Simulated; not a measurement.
# Cu4Nd4Mg2, r2SCAN: a self-consistent calculation at fixed positions

Program: an electronic-structure code (development build), plane waves with its own PAW datasets. The cell is a known structure type with other elements put in, at an estimated volume. It was generated, and needn't be a real material.

## Input

Lengths are in Å, energies in eV and positions fractional. Keys for the starting density, mixing and convergence are left out.

```yaml
crystal:
  lattice:
    - [7.731238, 0.0, 0.0]
    - [0.0, 7.731238, 0.0]
    - [0.0, 0.0, 3.868206]
  atoms:
    - { symbol: Cu, position: [0.3805, 0.8805, 0.0] }
    - { symbol: Cu, position: [0.1195, 0.3805, 0.0] }
    - { symbol: Cu, position: [0.6195, 0.1195, 0.0] }
    - { symbol: Cu, position: [0.8805, 0.6195, 0.0] }
    - { symbol: Nd, position: [0.17368, 0.67368, 0.5] }
    - { symbol: Nd, position: [0.32632, 0.17368, 0.5] }
    - { symbol: Nd, position: [0.82632, 0.32632, 0.5] }
    - { symbol: Nd, position: [0.67368, 0.82632, 0.5] }
    - { symbol: Mg, position: [0.0, 0.0, 0.0] }
    - { symbol: Mg, position: [0.5, 0.5, 0.0] }
kpoints:
  mp_grid: { grid: [3, 3, 5], shift: [0.0, 0.0, 0.5] }
magnetization:
  spin_polarized: false
scf:
  occupations: { method: fermi_dirac }
  lower_state_search: standard
hamiltonian:
  pseudopotentials: { kind: paw }
  xc: r2scan
basis:
  ecutwfc: 500
```

## Result

- Free energy: -59749.0008 eV per cell, -5974.9001 eV per atom (its zero depends on the PAW datasets)
- Energy extrapolated to zero smearing: -59748.2772 eV per cell
- Valence electrons: 152
- k-points at the start of the run: 23 (the crystal's symmetry wasn't imposed)
- Spin: not polarised

Electrons near each atom are the smooth valence density's integral over a sphere (radii in Å: Cu 1.40, Nd 1.40, Mg 1.40). The spheres may overlap, only waves up to 11 Å⁻¹ are summed, and the values aren't ionic charges.

| Atom | Electrons |
|---|---|
| Cu 1 | 18.55 |
| Cu 2 | 18.55 |
| Cu 3 | 18.55 |
| Cu 4 | 18.55 |
| Nd 5 | 11.49 |
| Nd 6 | 11.49 |
| Nd 7 | 11.49 |
| Nd 8 | 11.49 |
| Mg 9 | 8.88 |
| Mg 10 | 8.88 |

Long-wave Fourier components of the smooth valence density, as its integral over the cell times exp(-iG·r), in electrons:

| h k l | d, Å | Re | Im |
|---|---|---|---|
| 1 1 0 | 5.467 | -28.9 | 0.00 |
| 1 -1 0 | 5.467 | -28.9 | 0.00 |
| 0 0 1 | 3.868 | 46.1 | 0.00 |
| 0 2 0 | 3.866 | 0.69 | 0.00 |
| 2 0 0 | 3.866 | 0.69 | 0.00 |
| 1 2 0 | 3.458 | 19.9 | 0.00 |
| 1 -2 0 | 3.458 | -19.9 | 0.00 |
| 2 1 0 | 3.458 | -19.9 | 0.00 |
| 2 -1 0 | 3.458 | 19.9 | 0.00 |
| 1 1 1 | 3.158 | -11.5 | 0.00 |
| 1 1 -1 | 3.158 | -11.5 | 0.00 |
| 1 -1 1 | 3.158 | -11.5 | 0.00 |
| 1 -1 -1 | 3.158 | -11.5 | 0.00 |
| 0 2 1 | 2.734 | 30.6 | 0.00 |

This state isn't known to be the ground state.
